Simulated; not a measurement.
# S2Si2Zr2Ge2Au2Sr, r2SCAN: a self-consistent calculation at fixed positions

Program: an electronic-structure code (development build), plane waves with its own PAW datasets. The cell is a stack of two films. It was generated, and needn't be a real material.

## Input

Lengths are in Å, energies in eV and positions fractional. Keys for the starting density, mixing and convergence are left out.

```yaml
crystal:
  lattice:
    - [3.922214, 0.108345, 0.122131]
    - [-0.108345, -4.005229, 0.019107]
    - [0.419886, -0.065691, 14.126678]
  atoms:
    - { symbol: S, position: [0.646965, 0.729404, 0.061054] }
    - { symbol: S, position: [0.187736, 0.253449, 0.418807] }
    - { symbol: Si, position: [0.167665, 0.728871, 0.248451] }
    - { symbol: Si, position: [0.718358, 0.236367, 0.230159] }
    - { symbol: Zr, position: [0.653133, 0.698207, 0.353425] }
    - { symbol: Zr, position: [0.173211, 0.240136, 0.10923] }
    - { symbol: Ge, position: [0.176187, 0.089574, 0.923426] }
    - { symbol: Ge, position: [0.114923, 0.030407, 0.701465] }
    - { symbol: Au, position: [0.655025, 0.111723, 0.575076] }
    - { symbol: Au, position: [0.103622, 0.574481, 0.570924] }
    - { symbol: Sr, position: [0.588637, 0.54869, 0.824615] }
kpoints:
  mp_grid: { grid: [5, 5, 2], shift: [0.0, 0.0, 0.5] }
magnetization:
  spin_polarized: false
scf:
  occupations: { method: fermi_dirac }
  lower_state_search: "off"
hamiltonian:
  pseudopotentials: { kind: paw }
  xc: r2scan
basis:
  ecutwfc: 500
```

## Result

- Free energy: -49969.2593 eV per cell, -4542.6599 eV per atom (its zero depends on the PAW datasets)
- Energy extrapolated to zero smearing: -49969.1584 eV per cell
- Valence electrons: 120
- k-points at the start of the run: 25
- Spin: not polarised

Electrons near each atom are the smooth valence density's integral over a sphere (radii in Å: S 1.32, Si 1.40, Zr 1.40, Ge 1.40, Au 1.40, Sr 1.40). The spheres may overlap, only waves up to 11 Å⁻¹ are summed, and the values aren't ionic charges.

| Atom | Electrons |
|---|---|
| S 1 | 5.27 |
| S 2 | 5.33 |
| Si 3 | 3.66 |
| Si 4 | 3.67 |
| Zr 5 | 10.23 |
| Zr 6 | 10.15 |
| Ge 7 | 12.85 |
| Ge 8 | 12.88 |
| Au 9 | 17.95 |
| Au 10 | 17.99 |
| Sr 11 | 8.12 |

Long-wave Fourier components of the smooth valence density, as its integral over the cell times exp(-iG·r), in electrons:

| h k l | d, Å | Re | Im |
|---|---|---|---|
| 0 0 1 | 14.106 | -18.1 | 15.3 |
| 0 0 2 | 7.053 | 12.2 | -17.7 |
| 0 0 3 | 4.702 | 2.74 | 19.5 |
| 0 1 0 | 4.000 | 9.93 | -9.41 |
| 1 0 0 | 3.912 | 10.3 | -11.6 |
| 0 1 1 | 3.861 | 10.7 | 5.72 |
| 0 1 -1 | 3.837 | 0.72 | -16.2 |
| 1 0 1 | 3.831 | 5.95 | -3.14 |
| 1 0 -1 | 3.712 | -8.68 | -18.2 |
| 0 0 4 | 3.526 | -19.4 | -17.0 |
| 1 0 2 | 3.514 | -0.96 | -13.7 |
| 0 1 2 | 3.498 | -9.92 | -10.5 |
| 0 1 -2 | 3.462 | 7.10 | -2.22 |
| 1 0 -2 | 3.336 | 3.84 | 8.08 |

This state isn't known to be the ground state.
